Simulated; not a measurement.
# K2NiN2, PBE0: a self-consistent calculation at fixed positions

Program: an electronic-structure code (development build), plane waves with its own PAW datasets. The cell is a known structure type with other elements put in, at an estimated volume. It was generated, and needn't be a real material.

## Input

Lengths are in Å, energies in eV and positions fractional. Keys for the starting density, mixing and convergence are left out.

```yaml
crystal:
  lattice:
    - [0.0, 3.981949, 0.0]
    - [3.981949, 0.0, 0.0]
    - [1.990974, 1.990974, -6.466536]
  atoms:
    - { symbol: K, position: [0.6574, 0.6574, 0.6852], spin: 0.0 }
    - { symbol: K, position: [0.3426, 0.3426, 0.3148], spin: 0.0 }
    - { symbol: Ni, position: [0.0, 0.0, 0.0], spin: 2.0 }
    - { symbol: "N", position: [0.8686, 0.8686, 0.2628], spin: 0.0 }
    - { symbol: "N", position: [0.1314, 0.1314, 0.7372], spin: 0.0 }
kpoints:
  mp_grid: { grid: [5, 5, 3], shift: [0, 0, 0] }
magnetization:
  spin_polarized: true
scf:
  occupations: { method: fermi_dirac }
hamiltonian:
  pseudopotentials: { kind: paw }
  xc: pbe0
basis:
  ecutwfc: 420
```

## Result

- Free energy: -9680.8112 eV per cell, -1936.1622 eV per atom (its zero depends on the PAW datasets)
- Energy extrapolated to zero smearing: -9680.8112 eV per cell
- Valence electrons: 46
- k-points at the start of the run: 24
- Spin: collinear
- Total spin moment of the cell: about 0.0 μB

Electrons near each atom are the smooth valence density's integral over a sphere (radii in Å: K 1.40, Ni 1.38, N 1.02). The spheres may overlap, only waves up to 11 Å⁻¹ are summed, and the values aren't ionic charges. The spin moments are the program's own, from other spheres that don't overlap.

| Atom | Electrons | Spin moment, μB |
|---|---|---|
| K 1 | 7.88 | 0.02 |
| K 2 | 7.88 | -0.02 |
| Ni 3 | 18.68 | 0.00 |
| N 4 | 4.72 | -0.65 |
| N 5 | 4.72 | 0.65 |

Long-wave Fourier components of the smooth valence density, as its integral over the cell times exp(-iG·r), in electrons:

| h k l | d, Å | Re | Im |
|---|---|---|---|
| 0 0 1 | 6.466 | 10.0 | 0.00 |
| 0 1 0 | 3.806 | 13.7 | 0.00 |
| 0 1 1 | 3.806 | 13.7 | 0.00 |
| 1 0 0 | 3.806 | 13.7 | 0.00 |
| 1 0 1 | 3.806 | 13.7 | 0.00 |
| 0 0 2 | 3.233 | -0.44 | 0.00 |
| 0 1 2 | 2.925 | 17.9 | 0.00 |
| 0 1 -1 | 2.925 | 17.9 | 0.00 |
| 1 0 2 | 2.925 | 17.9 | 0.00 |
| 1 0 -1 | 2.925 | 17.9 | 0.00 |
| 1 1 1 | 2.816 | 29.1 | 0.00 |
| 1 -1 0 | 2.816 | 29.1 | 0.00 |
| 1 1 0 | 2.582 | 8.40 | 0.00 |
| 1 -1 1 | 2.582 | 8.40 | 0.00 |

This state isn't known to be the ground state.
